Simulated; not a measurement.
# P4Tb2, PBE: a self-consistent calculation at fixed positions

Program: an electronic-structure code (development build), plane waves with its own PAW datasets. The cell is a known structure type with other elements put in, then strained and with its atoms displaced. It was generated, and needn't be a real material.

## Input

Lengths are in Å, energies in eV and positions fractional. Keys for the starting density, mixing and convergence are left out.

```yaml
crystal:
  lattice:
    - [-0.006921, 3.965009, 3.918471]
    - [3.937142, 0.012279, 3.89927]
    - [3.961125, 3.969792, -0.011704]
  atoms:
    - { symbol: P, position: [0.620556, 0.607626, 0.687926] }
    - { symbol: P, position: [0.091189, 0.657342, 0.62773] }
    - { symbol: P, position: [0.652544, 0.598474, 0.079106] }
    - { symbol: P, position: [0.643051, 0.122515, 0.624488] }
    - { symbol: Tb, position: [0.980204, 0.9958, 0.975818] }
    - { symbol: Tb, position: [0.202828, 0.299059, 0.254153] }
kpoints:
  mp_grid: { grid: [4, 4, 4], shift: [0.5, 0.5, 0.0] }
magnetization:
  spin_polarized: false
scf:
  occupations: { method: fermi_dirac }
  lower_state_search: "off"
hamiltonian:
  pseudopotentials: { kind: paw }
  xc: pbe
basis:
  ecutwfc: 420
```

## Result

- Free energy: -22902.4518 eV per cell, -3817.0753 eV per atom (its zero depends on the PAW datasets)
- Energy extrapolated to zero smearing: -22901.6820 eV per cell
- Valence electrons: 58
- k-points at the start of the run: 32
- Spin: not polarised

Electrons near each atom are the smooth valence density's integral over a sphere (radii in Å: P 1.39, Tb 1.40). The spheres may overlap, only waves up to 11 Å⁻¹ are summed, and the values aren't ionic charges.

| Atom | Electrons |
|---|---|
| P 1 | 4.51 |
| P 2 | 4.38 |
| P 3 | 4.52 |
| P 4 | 4.32 |
| Tb 5 | 16.92 |
| Tb 6 | 16.89 |

Long-wave Fourier components of the smooth valence density, as its integral over the cell times exp(-iG·r), in electrons:

| h k l | d, Å | Re | Im |
|---|---|---|---|
| 0 0 1 | 4.568 | 11.4 | -6.55 |
| 1 0 0 | 4.561 | 15.6 | -6.72 |
| 1 1 1 | 4.550 | 11.2 | 13.8 |
| 0 1 0 | 4.531 | 5.70 | -9.44 |
| 1 0 1 | 3.961 | -2.16 | 0.19 |
| 0 1 1 | 3.953 | -2.08 | 7.01 |
| 1 1 0 | 3.915 | 0.52 | 2.28 |
| 1 1 2 | 2.804 | 21.3 | 4.13 |
| 1 0 -1 | 2.792 | 21.4 | 3.97 |
| 1 -1 0 | 2.792 | 19.9 | 6.41 |
| 2 1 1 | 2.787 | 20.6 | 7.32 |
| 0 1 -1 | 2.782 | 21.1 | -3.92 |
| 1 2 1 | 2.771 | 20.3 | 0.45 |
| 0 1 2 | 2.389 | 13.5 | 12.9 |

This state isn't known to be the ground state.
